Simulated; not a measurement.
# PTiS4Zn, a composed functional +U: a self-consistent calculation at fixed positions

Program: an electronic-structure code (development build), plane waves with its own PAW datasets. The cell is a known structure type with other elements put in, at an estimated volume. It was generated, and needn't be a real material.

## Input

Lengths are in Å, energies in eV and positions fractional. Keys for the starting density, mixing and convergence are left out.

```yaml
crystal:
  lattice:
    - [0.0, 5.746179, 0.0]
    - [5.746179, 0.0, 0.0]
    - [2.873089, 2.873089, -4.463353]
  atoms:
    - { symbol: P, position: [0.75, 0.25, 0.5] }
    - { symbol: Ti, position: [0.5, 0.5, 0.0] }
    - { symbol: S, position: [0.412, 0.9223, 0.7304] }
    - { symbol: S, position: [0.0777, 0.1424, 0.2696] }
    - { symbol: S, position: [0.8576, 0.3473, 0.7304] }
    - { symbol: S, position: [0.6527, 0.588, 0.2696] }
    - { symbol: Zn, position: [0.0, 0.0, 0.0] }
kpoints:
  mp_grid: { grid: [4, 4, 4], shift: [0.0, 0.0, 0.5] }
magnetization:
  spin_polarized: false
scf:
  occupations: { method: fermi_dirac }
  lower_state_search: "off"
hamiltonian:
  pseudopotentials: { kind: paw }
  xc: { exchange: { b88: 0.5, pbe: 0.5 }, correlation: lda }
  hubbard:
    projectors: all-electron-ortho-atomic
    sites: [{ species: P, l: p, u_eff: 1.05 }]
basis:
  ecutwfc: 420
```

## Result

- Free energy: -10338.8962 eV per cell, -1476.9852 eV per atom (its zero depends on the PAW datasets)
- Energy extrapolated to zero smearing: -10338.8091 eV per cell
- Valence electrons: 53
- k-points at the start of the run: 12
- Spin: not polarised

Electrons near each atom are the smooth valence density's integral over a sphere (radii in Å: P 1.39, Ti 1.40, S 1.32, Zn 1.40). The spheres may overlap, only waves up to 11 Å⁻¹ are summed, and the values aren't ionic charges.

| Atom | Electrons |
|---|---|
| P 1 | 5.65 |
| Ti 2 | 10.97 |
| S 3 | 5.62 |
| S 4 | 5.62 |
| S 5 | 5.62 |
| S 6 | 5.62 |
| Zn 7 | 11.43 |

Eigenvalues of the Hubbard occupation matrices (for one spin):

- P 1 3p: 0.48 0.48 0.48

Long-wave Fourier components of the smooth valence density, as its integral over the cell times exp(-iG·r), in electrons:

| h k l | d, Å | Re | Im |
|---|---|---|---|
| 0 1 0 | 4.832 | 0.93 | -5.84 |
| 0 1 1 | 4.832 | 0.93 | 5.84 |
| 1 0 0 | 4.832 | 0.93 | 5.84 |
| 1 0 1 | 4.832 | 0.93 | -5.84 |
| 0 0 1 | 4.463 | 14.2 | 0.00 |
| 1 -1 0 | 4.063 | 15.1 | 0.00 |
| 1 1 1 | 4.063 | 15.1 | 0.00 |
| 1 1 0 | 3.005 | 17.5 | -10.2 |
| 1 1 2 | 3.005 | 17.5 | 10.2 |
| 1 -1 1 | 3.005 | 17.5 | -10.2 |
| 1 -1 -1 | 3.005 | 17.5 | 10.2 |
| 0 2 1 | 2.873 | 7.85 | 0.00 |
| 2 0 1 | 2.873 | 7.85 | 0.00 |
| 0 1 -1 | 2.642 | 0.94 | 0.13 |

This state isn't known to be the ground state.
